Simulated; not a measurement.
# N4H8MnCl2, RPBE +U: a self-consistent calculation at fixed positions

Program: an electronic-structure code (development build), plane waves with its own PAW datasets. The cell is strained, with displaced atoms. It was generated, and needn't be a real material.

## Input

Lengths are in Å, energies in eV and positions fractional. Keys for the starting density, mixing and convergence are left out.

```yaml
crystal:
  lattice:
    - [4.525981, 3.996465, -0.001535]
    - [4.520515, -3.99027, -0.006827]
    - [1.146027, -0.001949, -4.121737]
  atoms:
    - { symbol: "N", position: [0.252904, 0.851097, 0.6397] }
    - { symbol: "N", position: [0.146948, 0.740046, 0.394448] }
    - { symbol: "N", position: [0.762127, 0.148046, 0.350713] }
    - { symbol: "N", position: [0.843571, 0.270555, 0.596996] }
    - { symbol: H, position: [0.344927, 0.000884, 0.480265] }
    - { symbol: H, position: [0.02548, 0.65803, 0.49161] }
    - { symbol: H, position: [0.677811, 0.0147, 0.528483] }
    - { symbol: H, position: [0.000386, 0.320769, 0.472848] }
    - { symbol: Mn, position: [0.001246, 0.999294, 0.993371], spin: 4.5 }
    - { symbol: Cl, position: [0.286128, 0.27624, 0.010466] }
    - { symbol: Cl, position: [0.703295, 0.718339, 0.017678] }
    - { symbol: H, position: [0.379835, 0.721018, 0.701184] }
    - { symbol: H, position: [0.275715, 0.62942, 0.284676] }
    - { symbol: H, position: [0.633776, 0.269666, 0.311463] }
    - { symbol: H, position: [0.750115, 0.358769, 0.685606] }
kpoints:
  mp_grid: { grid: [3, 3, 5], shift: [0.5, 0.0, 0.0] }
magnetization:
  spin_polarized: true
scf:
  occupations: { method: fermi_dirac, width: 0.0128 }
  lower_state_search: "off"
hamiltonian:
  pseudopotentials: { kind: paw }
  xc: rpbe
  hubbard:
    projectors: all-electron-ortho-atomic
    sites: [{ species: Mn, l: d, u_eff: 4.7 }]
basis:
  ecutwfc: 420
```

## Result

- Free energy: -7741.3592 eV per cell, -516.0906 eV per atom (its zero depends on the PAW datasets)
- Energy extrapolated to zero smearing: -7741.3592 eV per cell
- Valence electrons: 57
- k-points at the start of the run: 23
- Spin: collinear
- Total spin moment of the cell: about 5.0 μB

Electrons near each atom are the smooth valence density's integral over a sphere (radii in Å: N 1.02, H 0.66, Mn 1.40, Cl 1.28). The spheres may overlap, only waves up to 11 Å⁻¹ are summed, and the values aren't ionic charges. The spin moments are the program's own, from other spheres that don't overlap.

| Atom | Electrons | Spin moment, μB |
|---|---|---|
| N 1 | 5.15 | 0.00 |
| N 2 | 5.36 | 0.01 |
| N 3 | 5.28 | 0.00 |
| N 4 | 5.53 | 0.01 |
| H 5 | 0.76 | 0.00 |
| H 6 | 1.18 | 0.00 |
| H 7 | 0.85 | 0.00 |
| H 8 | 0.93 | 0.00 |
| Mn 9 | 14.03 | 4.19 |
| Cl 10 | 6.26 | 0.02 |
| Cl 11 | 6.25 | 0.02 |
| H 12 | 0.89 | 0.00 |
| H 13 | 0.89 | 0.00 |
| H 14 | 0.98 | 0.00 |
| H 15 | 1.44 | 0.00 |

Eigenvalues of the Hubbard occupation matrices (spin up; spin down):

- Mn 9 3d: 0.99 0.99 0.99 1.00 1.00; 0.01 0.01 0.01 0.08 0.11

Long-wave Fourier components of the smooth valence density, as its integral over the cell times exp(-iG·r), in electrons:

| h k l | d, Å | Re | Im |
|---|---|---|---|
| 1 0 0 | 5.893 | 15.3 | -0.05 |
| 0 1 0 | 5.883 | 15.1 | -0.10 |
| 1 1 0 | 4.357 | 17.0 | -0.85 |
| 0 0 1 | 4.121 | 6.84 | -0.85 |
| 1 -1 0 | 3.993 | 4.95 | 0.20 |
| 0 1 1 | 3.708 | 6.99 | 0.71 |
| 1 0 1 | 3.706 | 7.04 | -0.24 |
| 1 1 1 | 3.500 | 2.99 | 0.70 |
| 1 0 -1 | 3.122 | 3.24 | -0.41 |
| 0 1 -1 | 3.118 | 7.27 | -0.24 |
| 2 0 0 | 2.946 | -5.21 | 0.03 |
| 0 2 0 | 2.941 | -5.46 | 0.05 |
| 1 -1 -1 | 2.870 | 24.8 | 0.30 |
| 1 -1 1 | 2.866 | 26.9 | -0.13 |

This state isn't known to be the ground state.
